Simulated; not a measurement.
# Al2K2O4, r2SCANh: a self-consistent calculation at fixed positions

Program: an electronic-structure code (development build), plane waves with its own PAW datasets. The cell is strained, with displaced atoms. It was generated, and needn't be a real material.

## Input

Lengths are in Å, energies in eV and positions fractional. Keys for the starting density, mixing and convergence are left out.

```yaml
crystal:
  lattice:
    - [-0.001808, 3.9588, 3.948759]
    - [3.951668, 0.002128, 3.944823]
    - [3.951317, 3.954513, 0.002479]
  atoms:
    - { symbol: Al, position: [0.102966, 0.118787, 0.131963] }
    - { symbol: Al, position: [0.882635, 0.865705, 0.872721] }
    - { symbol: K, position: [0.392123, 0.391524, 0.366035] }
    - { symbol: K, position: [0.581758, 0.643456, 0.626896] }
    - { symbol: O, position: [0.963933, 0.010608, 0.997454] }
    - { symbol: O, position: [0.517469, 0.00684, 0.992791] }
    - { symbol: O, position: [0.015239, 0.976345, 0.504896] }
    - { symbol: O, position: [0.983057, 0.502463, 0.990524] }
kpoints:
  mp_grid: { grid: [2, 2, 2], shift: [0, 0, 0] }
magnetization:
  spin_polarized: false
scf:
  occupations: { method: fermi_dirac }
hamiltonian:
  pseudopotentials: { kind: paw }
  xc: r2scanh
basis:
  ecutwfc: 500
```

## Result

The hybrid ran on the mesh above. Its free energy and density were then corrected to a 4×4×4 mesh, by adding the change that an r2SCAN run showed between the two meshes.

- Free energy: -6449.8993 eV per cell, -806.2374 eV per atom (its zero depends on the PAW datasets)
- Valence electrons: 48
- k-points at the start of the run: 8
- Spin: not polarised

Electrons near each atom are the smooth valence density's integral over a sphere (radii in Å: Al 1.40, K 1.40, O 0.95). The spheres may overlap, only waves up to 11 Å⁻¹ are summed, and the values aren't ionic charges.

| Atom | Electrons |
|---|---|
| Al 1 | 4.36 |
| Al 2 | 6.04 |
| K 3 | 7.81 |
| K 4 | 7.81 |
| O 5 | 5.92 |
| O 6 | 5.84 |
| O 7 | 5.91 |
| O 8 | 5.90 |

Long-wave Fourier components of the smooth valence density, as the integral over the cell of the density times exp(-iG·r), in electrons:

| h k l | d, Å | Re | Im |
|---|---|---|---|
| 1 0 0 | 4.566 | 1.98 | 1.13 |
| 1 1 1 | 4.564 | -5.02 | 0.45 |
| 0 1 0 | 4.560 | 3.62 | 1.43 |
| 0 0 1 | 4.560 | 3.88 | 0.64 |
| 1 0 1 | 3.956 | 1.83 | 3.43 |
| 0 1 1 | 3.952 | -0.51 | -1.09 |
| 1 1 0 | 3.946 | 2.39 | 1.43 |
| 1 -1 0 | 2.797 | 9.37 | 1.72 |
| 2 1 1 | 2.796 | -9.69 | -0.77 |
| 1 1 2 | 2.795 | -9.82 | -0.02 |
| 1 0 -1 | 2.793 | 9.68 | 2.72 |
| 1 2 1 | 2.792 | -9.69 | 1.99 |
| 0 1 -1 | 2.791 | 9.87 | -2.41 |
| 2 0 1 | 2.386 | 10.4 | 3.53 |

This state isn't known to be the ground state.
